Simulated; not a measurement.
# In2Na2, r2SCANh: a self-consistent calculation at fixed positions

Program: an electronic-structure code (development build), plane waves with its own PAW datasets. The cell is a known structure type with other elements put in, at an estimated volume. It was generated, and needn't be a real material.

## Input

Lengths are in Å, energies in eV and positions fractional. Keys for the starting density, mixing and convergence are left out.

```yaml
crystal:
  lattice:
    - [0.0, 3.670824, 3.670824]
    - [3.670824, 0.0, 3.670824]
    - [3.670824, 3.670824, 0.0]
  atoms:
    - { symbol: In, position: [0.5, 0.5, 0.5] }
    - { symbol: In, position: [0.75, 0.75, 0.75] }
    - { symbol: Na, position: [0.0, 0.0, 0.0] }
    - { symbol: Na, position: [0.25, 0.25, 0.25] }
kpoints:
  mp_grid: { grid: [3, 3, 3], shift: [0, 0, 0] }
magnetization:
  spin_polarized: false
scf:
  occupations: { method: fermi_dirac }
hamiltonian:
  pseudopotentials: { kind: paw }
  xc: r2scanh
basis:
  ecutwfc: 500
```

## Result

The hybrid ran on the mesh above. Its free energy and density were then corrected to a 4×4×4 mesh, by adding the change that an r2SCAN run showed between the two meshes.

- Free energy: -14201.2494 eV per cell, -3550.3124 eV per atom (its zero depends on the PAW datasets)
- Valence electrons: 44
- k-points at the start of the run: 4
- Spin: not polarised

Electrons near each atom are the smooth valence density's integral over a sphere (radii in Å: In 1.40, Na 1.40). The spheres may overlap, only waves up to 11 Å⁻¹ are summed, and the values aren't ionic charges.

| Atom | Electrons |
|---|---|
| In 1 | 11.42 |
| In 2 | 11.42 |
| Na 3 | 8.27 |
| Na 4 | 8.27 |

Long-wave Fourier components of the smooth valence density, as its integral over the cell times exp(-iG·r), in electrons:

| h k l | d, Å | Re | Im |
|---|---|---|---|
| 0 0 1 | 4.239 | -2.26 | 2.26 |
| 0 1 0 | 4.239 | -2.26 | 2.26 |
| 1 0 0 | 4.239 | -2.26 | 2.26 |
| 1 1 1 | 4.239 | -2.26 | -2.26 |
| 0 1 -1 | 2.596 | 25.5 | 0.00 |
| 1 0 -1 | 2.596 | 25.5 | 0.00 |
| 1 1 2 | 2.596 | 25.5 | 0.00 |
| 1 2 1 | 2.596 | 25.5 | 0.00 |
| 1 -1 0 | 2.596 | 25.5 | 0.00 |
| 2 1 1 | 2.596 | 25.5 | 0.00 |
| 0 1 2 | 2.214 | 0.35 | 0.35 |
| 0 2 1 | 2.214 | 0.35 | 0.35 |
| 1 0 2 | 2.214 | 0.35 | 0.35 |
| 1 1 -1 | 2.214 | 0.35 | -0.35 |

This state isn't known to be the ground state.
